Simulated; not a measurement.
# IYbBi2O4, PBE: a self-consistent calculation at fixed positions

Program: an electronic-structure code (development build), plane waves with its own PAW datasets. The cell is strained, with displaced atoms. It was generated, and needn't be a real material.

## Input

Lengths are in Å, energies in eV and positions fractional. Keys for the starting density, mixing and convergence are left out.

```yaml
crystal:
  lattice:
    - [3.934279, -0.000103, -0.001085]
    - [-0.000103, 3.935975, -0.001548]
    - [-0.002672, -0.003815, 9.692166]
  atoms:
    - { symbol: I, position: [0.995333, 0.978176, 0.509857] }
    - { symbol: Yb, position: [0.969018, 0.032674, 0.991372] }
    - { symbol: Bi, position: [0.490887, 0.495006, 0.735467] }
    - { symbol: Bi, position: [0.50856, 0.479008, 0.256329] }
    - { symbol: O, position: [0.507889, 0.992989, 0.864806] }
    - { symbol: O, position: [0.037598, 0.482536, 0.868122] }
    - { symbol: O, position: [0.52141, 0.064546, 0.125526] }
    - { symbol: O, position: [0.02932, 0.530963, 0.138232] }
kpoints:
  mp_grid: { grid: [5, 5, 2], shift: [0.0, 0.0, 0.0] }
magnetization:
  spin_polarized: true
scf:
  occupations: { method: gaussian, width: 0.2402 }
hamiltonian:
  pseudopotentials: { kind: paw }
  xc: pbe
basis:
  ecutwfc: 420
```

## Result

- Free energy: -48373.7302 eV per cell, -6046.7163 eV per atom (its zero depends on the PAW datasets)
- Energy extrapolated to zero smearing: -48373.6646 eV per cell
- Valence electrons: 95
- k-points at the start of the run: 26
- Spin: collinear
- Total spin moment of the cell: about 1.0 μB

Electrons near each atom are the smooth valence density's integral over a sphere (radii in Å: I 1.40, Yb 1.40, Bi 1.40, O 0.95). The spheres may overlap, only waves up to 11 Å⁻¹ are summed, and the values aren't ionic charges. The spin moments are the program's own, from other spheres that don't overlap.

| Atom | Electrons | Spin moment, μB |
|---|---|---|
| I 1 | 15.12 | 0.01 |
| Yb 2 | 22.11 | 0.82 |
| Bi 3 | 12.63 | 0.00 |
| Bi 4 | 12.74 | 0.00 |
| O 5 | 5.65 | 0.04 |
| O 6 | 5.67 | 0.04 |
| O 7 | 5.69 | 0.04 |
| O 8 | 5.63 | 0.04 |

Long-wave Fourier components of the smooth valence density, as its integral over the cell times exp(-iG·r), in electrons:

| h k l | d, Å | Re | Im |
|---|---|---|---|
| 0 0 1 | 9.692 | 20.8 | 2.27 |
| 0 0 2 | 4.846 | 9.30 | -0.65 |
| 0 1 0 | 3.936 | 10.6 | -5.08 |
| 1 0 0 | 3.934 | 10.8 | 2.75 |
| 0 1 -1 | 3.648 | 8.61 | -8.46 |
| 1 0 -1 | 3.646 | 5.73 | 1.08 |
| 0 1 1 | 3.646 | 6.19 | -3.99 |
| 1 0 1 | 3.645 | 8.26 | 3.71 |
| 0 0 3 | 3.231 | -5.57 | 4.82 |
| 0 1 -2 | 3.056 | 42.6 | -2.32 |
| 1 0 -2 | 3.055 | 41.4 | 2.34 |
| 0 1 2 | 3.054 | 42.3 | 0.67 |
| 1 0 2 | 3.054 | 41.8 | 4.91 |
| 1 -1 0 | 2.783 | 21.3 | 4.59 |

This state isn't known to be the ground state.
